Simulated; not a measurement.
# Rh4Tb2Si4, PBE +U: a self-consistent calculation at fixed positions

Program: an electronic-structure code (development build), plane waves with its own PAW datasets. The cell matches entry 1537997 of the Crystallography Open Database, at 1.005 times its volume per atom.

## Input

Lengths are in Å, energies in eV and positions fractional. Keys for the starting density, mixing and convergence are left out.

```yaml
crystal:
  lattice:
    - [0.0, 0.0, 9.96631344]
    - [-4.04361883, 4.04361883, 0.0]
    - [2.02180941, 2.02180941, -4.98315672]
  atoms:
    - { symbol: Rh, position: [0.0, 0.75, 0.5], spin: 1.0 }
    - { symbol: Rh, position: [0.5, 0.25, 0.5], spin: -1.0 }
    - { symbol: Rh, position: [0.0, 0.25, 0.5], spin: 1.0 }
    - { symbol: Rh, position: [0.5, 0.75, 0.5], spin: -1.0 }
    - { symbol: Tb, position: [0.0, 0.0, 0.0], spin: 6.0 }
    - { symbol: Tb, position: [0.5, 0.5, 0.0], spin: -6.0 }
    - { symbol: Si, position: [0.377, 0.0, 0.0] }
    - { symbol: Si, position: [0.877, 0.5, 0.0] }
    - { symbol: Si, position: [0.123, 0.5, 0.0] }
    - { symbol: Si, position: [0.623, 0.0, 0.0] }
kpoints:
  mp_grid: { grid: [4, 3, 6], shift: [0.5, 0.5, 0.5] }
magnetization:
  spin_polarized: true
scf:
  occupations: { method: cold, width: 0.2618 }
hamiltonian:
  pseudopotentials: { kind: paw }
  xc: pbe
  hubbard:
    projectors: all-electron-ortho-atomic
    sites: [{ species: Tb, l: f, u_eff: 5.29 }]
basis:
  ecutwfc: 420
```

## Result

- Free energy: -48052.6159 eV per cell, -4805.2616 eV per atom (its zero depends on the PAW datasets)
- Energy extrapolated to zero smearing: -48052.6075 eV per cell
- Valence electrons: 122
- k-points at the start of the run: 36 (the crystal's symmetry wasn't imposed)
- Spin: collinear
- Total spin moment of the cell: about 0.0 μB

Electrons near each atom are the smooth valence density's integral over a sphere (radii in Å: Rh 1.40, Tb 1.40, Si 1.40). The spheres may overlap, only waves up to 11 Å⁻¹ are summed, and the values aren't ionic charges. The spin moments are the program's own, from other spheres that don't overlap.

| Atom | Electrons | Spin moment, μB |
|---|---|---|
| Rh 1 | 16.60 | 0.00 |
| Rh 2 | 16.60 | 0.00 |
| Rh 3 | 16.60 | 0.00 |
| Rh 4 | 16.60 | 0.00 |
| Tb 5 | 16.70 | 6.08 |
| Tb 6 | 16.70 | -6.08 |
| Si 7 | 3.93 | 0.00 |
| Si 8 | 3.93 | 0.00 |
| Si 9 | 3.93 | 0.00 |
| Si 10 | 3.93 | 0.00 |

Long-wave Fourier components of the smooth valence density, as its integral over the cell times exp(-iG·r), in electrons:

| h k l | d, Å | Re | Im |
|---|---|---|---|
| 2 0 -1 | 4.983 | -26.0 | 0.00 |
| 1 1 0 | 3.747 | 21.6 | 0.00 |
| 1 1 -1 | 3.747 | 21.6 | 0.00 |
| 1 -1 0 | 3.747 | 21.6 | 0.00 |
| 1 -1 -1 | 3.747 | 21.6 | 0.00 |
| 0 2 0 | 2.859 | -15.4 | 0.00 |
| 0 0 1 | 2.859 | -15.4 | 0.00 |
| 3 1 -2 | 2.567 | 21.7 | 0.00 |
| 3 -1 -2 | 2.567 | 21.7 | 0.00 |
| 3 1 -1 | 2.567 | 21.7 | 0.00 |
| 3 -1 -1 | 2.567 | 21.7 | 0.00 |
| 4 0 -2 | 2.492 | 52.7 | 0.00 |
| 2 2 -1 | 2.480 | 54.8 | 0.00 |
| 2 -2 -1 | 2.480 | 54.8 | 0.00 |

This state isn't known to be the ground state. An open f shell has many self-consistent states, and a run often ends in a higher one.
